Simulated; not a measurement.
# Ag5Ba2LaS6, RPBE: a self-consistent calculation at fixed positions

Program: an electronic-structure code (development build), plane waves with its own PAW datasets. The cell is strained, with displaced atoms. It was generated, and needn't be a real material.

## Input

Lengths are in Å, energies in eV and positions fractional. Keys for the starting density, mixing and convergence are left out.

```yaml
crystal:
  lattice:
    - [0.003079, 4.274332, 0.004298]
    - [7.035234, -2.132102, -0.006136]
    - [0.957758, -0.010672, -11.297187]
  atoms:
    - { symbol: Ag, position: [0.001728, 0.037731, 0.746764] }
    - { symbol: Ag, position: [0.993825, 0.974483, 0.268788] }
    - { symbol: Ag, position: [0.080879, 0.008166, 0.019276] }
    - { symbol: Ba, position: [0.257067, 0.559879, 0.274963] }
    - { symbol: Ba, position: [0.751269, 0.54335, 0.698543] }
    - { symbol: La, position: [0.428289, 0.984876, 0.523222] }
    - { symbol: S, position: [0.181774, 0.318015, 0.885235] }
    - { symbol: S, position: [0.843837, 0.707509, 0.101364] }
    - { symbol: S, position: [0.144555, 0.302997, 0.556785] }
    - { symbol: S, position: [0.813918, 0.702506, 0.446922] }
    - { symbol: Ag, position: [0.349693, 0.701152, 0.961518] }
    - { symbol: Ag, position: [0.624608, 0.283616, 0.027468] }
    - { symbol: S, position: [0.477751, 0.841059, 0.742348] }
    - { symbol: S, position: [0.572448, 0.168778, 0.275379] }
kpoints:
  mp_grid: { grid: [5, 3, 2], shift: [0.5, 0.5, 0.5] }
magnetization:
  spin_polarized: false
scf:
  occupations: { method: methfessel_paxton, width: 0.063 }
  lower_state_search: "off"
hamiltonian:
  pseudopotentials: { kind: paw }
  xc: rpbe
basis:
  ecutwfc: 420
```

## Result

- Free energy: -61617.0114 eV per cell, -4401.2151 eV per atom (its zero depends on the PAW datasets)
- Energy extrapolated to zero smearing: -61617.0114 eV per cell
- Valence electrons: 162
- k-points at the start of the run: 15
- Spin: not polarised

Electrons near each atom are the smooth valence density's integral over a sphere (radii in Å: Ag 1.40, Ba 1.40, La 1.40, S 1.32). The spheres may overlap, only waves up to 11 Å⁻¹ are summed, and the values aren't ionic charges.

| Atom | Electrons |
|---|---|
| Ag 1 | 18.14 |
| Ag 2 | 18.08 |
| Ag 3 | 18.19 |
| Ba 4 | 7.38 |
| Ba 5 | 7.42 |
| La 6 | 8.18 |
| S 7 | 5.31 |
| S 8 | 5.45 |
| S 9 | 5.27 |
| S 10 | 5.36 |
| Ag 11 | 17.96 |
| Ag 12 | 17.96 |
| S 13 | 5.56 |
| S 14 | 5.30 |

Long-wave Fourier components of the smooth valence density, as the integral over the cell of the density times exp(-iG·r), in electrons:

| h k l | d, Å | Re | Im |
|---|---|---|---|
| 0 0 1 | 11.297 | 34.3 | 0.79 |
| 0 1 0 | 7.011 | 35.1 | 3.28 |
| 0 1 1 | 6.198 | 2.23 | -4.72 |
| 0 1 -1 | 5.742 | 0.13 | -0.56 |
| 0 0 2 | 5.648 | 9.22 | -1.95 |
| 0 1 2 | 4.593 | -21.6 | -4.84 |
| 0 1 -2 | 4.226 | -4.95 | -0.43 |
| 1 0 0 | 4.090 | 18.4 | -9.66 |
| 1 -1 0 | 4.087 | 24.6 | -6.41 |
| 1 -1 -1 | 3.876 | 11.2 | -4.98 |
| 1 0 1 | 3.874 | 0.69 | -10.2 |
| 1 0 -1 | 3.818 | -6.56 | -5.12 |
| 1 -1 1 | 3.811 | -12.2 | -4.74 |
| 0 0 3 | 3.765 | 39.3 | -0.29 |

This state isn't known to be the ground state.
